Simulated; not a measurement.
# Pd2Se2, PBE: a self-consistent calculation at fixed positions

Program: an electronic-structure code (development build), plane waves with its own PAW datasets. The cell is a known structure type with other elements put in, at an estimated volume. It was generated, and needn't be a real material.

## Input

Lengths are in Å, energies in eV and positions fractional. Keys for the starting density, mixing and convergence are left out.

```yaml
crystal:
  lattice:
    - [5.47542782, 2.73771391, 2.73771391]
    - [2.73771391, 5.47542782, 2.73771391]
    - [2.73771391, 2.73771391, 5.47542782]
  atoms:
    - { symbol: Pd, position: [0.0, 0.0, 0.0], spin: 1.0 }
    - { symbol: Pd, position: [0.5, 0.5, 0.5], spin: 1.0 }
    - { symbol: Se, position: [0.25, 0.25, 0.25] }
    - { symbol: Se, position: [0.75, 0.75, 0.75] }
kpoints:
  mp_grid: { grid: [5, 5, 5], shift: [0.5, 0.5, 0.5] }
magnetization:
  spin_polarized: true
scf:
  occupations: { method: fermi_dirac, width: 0.0111 }
hamiltonian:
  pseudopotentials: { kind: paw }
  xc: pbe
basis:
  ecutwfc: 420
```

## Result

- Free energy: -24884.3985 eV per cell, -6221.0996 eV per atom (its zero depends on the PAW datasets)
- Energy extrapolated to zero smearing: -24884.3976 eV per cell
- Valence electrons: 68
- k-points at the start of the run: 19
- Spin: collinear, with every site's spin moment under 0.01 μB

Electrons near each atom are the smooth valence density's integral over a sphere (radii in Å: Pd 1.40, Se 1.40). The spheres may overlap, only waves up to 11 Å⁻¹ are summed, and the values aren't ionic charges.

| Atom | Electrons |
|---|---|
| Pd 1 | 17.06 |
| Pd 2 | 17.06 |
| Se 3 | 14.91 |
| Se 4 | 14.91 |

Long-wave Fourier components of the smooth valence density, as the integral over the cell of the density times exp(-iG·r), in electrons:

| h k l | d, Å | Re | Im |
|---|---|---|---|
| 0 1 1 | 3.161 | 1.84 | 0.00 |
| 1 0 1 | 3.161 | 1.84 | 0.00 |
| 1 1 0 | 3.161 | 1.84 | 0.00 |
| 2 2 2 | 3.161 | 1.86 | 0.00 |
| 1 1 2 | 2.738 | 41.8 | 0.00 |
| 1 2 1 | 2.738 | 41.8 | 0.00 |
| 2 1 1 | 2.738 | 41.8 | 0.00 |
| 0 1 -1 | 1.936 | 29.2 | 0.00 |
| 1 -1 0 | 1.936 | 29.2 | 0.00 |
| 1 0 -1 | 1.936 | 29.2 | 0.00 |
| 3 2 3 | 1.936 | 29.2 | 0.00 |
| 2 3 3 | 1.936 | 29.2 | 0.00 |
| 3 3 2 | 1.936 | 29.2 | 0.00 |
| 0 2 0 | 1.651 | -2.10 | 0.00 |

This state isn't known to be the ground state.
